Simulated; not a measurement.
# C6Ir3, a composed functional: a self-consistent calculation at fixed positions

Program: an electronic-structure code (development build), plane waves with its own PAW datasets. The cell is a known structure type with other elements put in, at an estimated volume. It was generated, and needn't be a real material.

## Input

Lengths are in Å, energies in eV and positions fractional. Keys for the starting density, mixing and convergence are left out.

```yaml
crystal:
  lattice:
    - [0.0, 2.78863448, 0.0]
    - [6.96008642, -1.39431674, 0.0]
    - [0.05284414, 0.0, -3.7013795]
  atoms:
    - { symbol: C, position: [0.4556, 0.9112, 0.2246] }
    - { symbol: C, position: [0.5444, 0.0888, 0.7754] }
    - { symbol: C, position: [0.8804, 0.7608, 0.7198] }
    - { symbol: C, position: [0.1196, 0.2392, 0.2802] }
    - { symbol: Ir, position: [0.0, 0.0, 0.5] }
    - { symbol: Ir, position: [0.3398, 0.6796, 0.9973] }
    - { symbol: Ir, position: [0.6602, 0.3204, 0.0027] }
    - { symbol: C, position: [0.7809, 0.5618, 0.2455] }
    - { symbol: C, position: [0.2191, 0.4382, 0.7545] }
kpoints:
  mp_grid: { grid: [7, 3, 5], shift: [0.5, 0.0, 0.5] }
magnetization:
  spin_polarized: false
scf:
  occupations: { method: gaussian, width: 0.0401 }
  lower_state_search: "off"
hamiltonian:
  pseudopotentials: { kind: paw }
  xc: { exchange: { pbe: 0.57, b88: 0.43 }, correlation: lyp }
basis:
  ecutwfc: 420
```

## Result

- Free energy: -37292.8747 eV per cell, -4143.6527 eV per atom (its zero depends on the PAW datasets)
- Energy extrapolated to zero smearing: -37292.8728 eV per cell
- Valence electrons: 75
- k-points at the start of the run: 53
- Spin: not polarised

Electrons near each atom are the smooth valence density's integral over a sphere (radii in Å: C 1.06, Ir 1.40). The spheres may overlap, only waves up to 11 Å⁻¹ are summed, and the values aren't ionic charges.

| Atom | Electrons |
|---|---|
| C 1 | 4.65 |
| C 2 | 4.65 |
| C 3 | 4.65 |
| C 4 | 4.65 |
| Ir 5 | 18.30 |
| Ir 6 | 18.26 |
| Ir 7 | 18.26 |
| C 8 | 4.43 |
| C 9 | 4.43 |

Long-wave Fourier components of the smooth valence density, as its integral over the cell times exp(-iG·r), in electrons:

| h k l | d, Å | Re | Im |
|---|---|---|---|
| 0 1 0 | 6.959 | 2.14 | 0.00 |
| 0 0 1 | 3.701 | 11.7 | 0.00 |
| 0 2 0 | 3.480 | -2.15 | 0.00 |
| 0 1 1 | 3.287 | -20.1 | 0.00 |
| 0 1 -1 | 3.249 | -18.5 | 0.00 |
| 1 0 0 | 2.734 | -0.81 | 0.00 |
| 1 -1 0 | 2.734 | -0.81 | 0.00 |
| 0 2 1 | 2.554 | -17.3 | 0.00 |
| 0 2 -1 | 2.517 | -17.9 | 0.00 |
| 1 1 0 | 2.390 | 16.2 | 0.00 |
| 1 -2 0 | 2.390 | 16.2 | 0.00 |
| 0 3 0 | 2.320 | 19.0 | 0.00 |
| 1 -1 -1 | 2.202 | -14.5 | 0.00 |
| 1 0 1 | 2.202 | -14.5 | 0.00 |

This state isn't known to be the ground state.
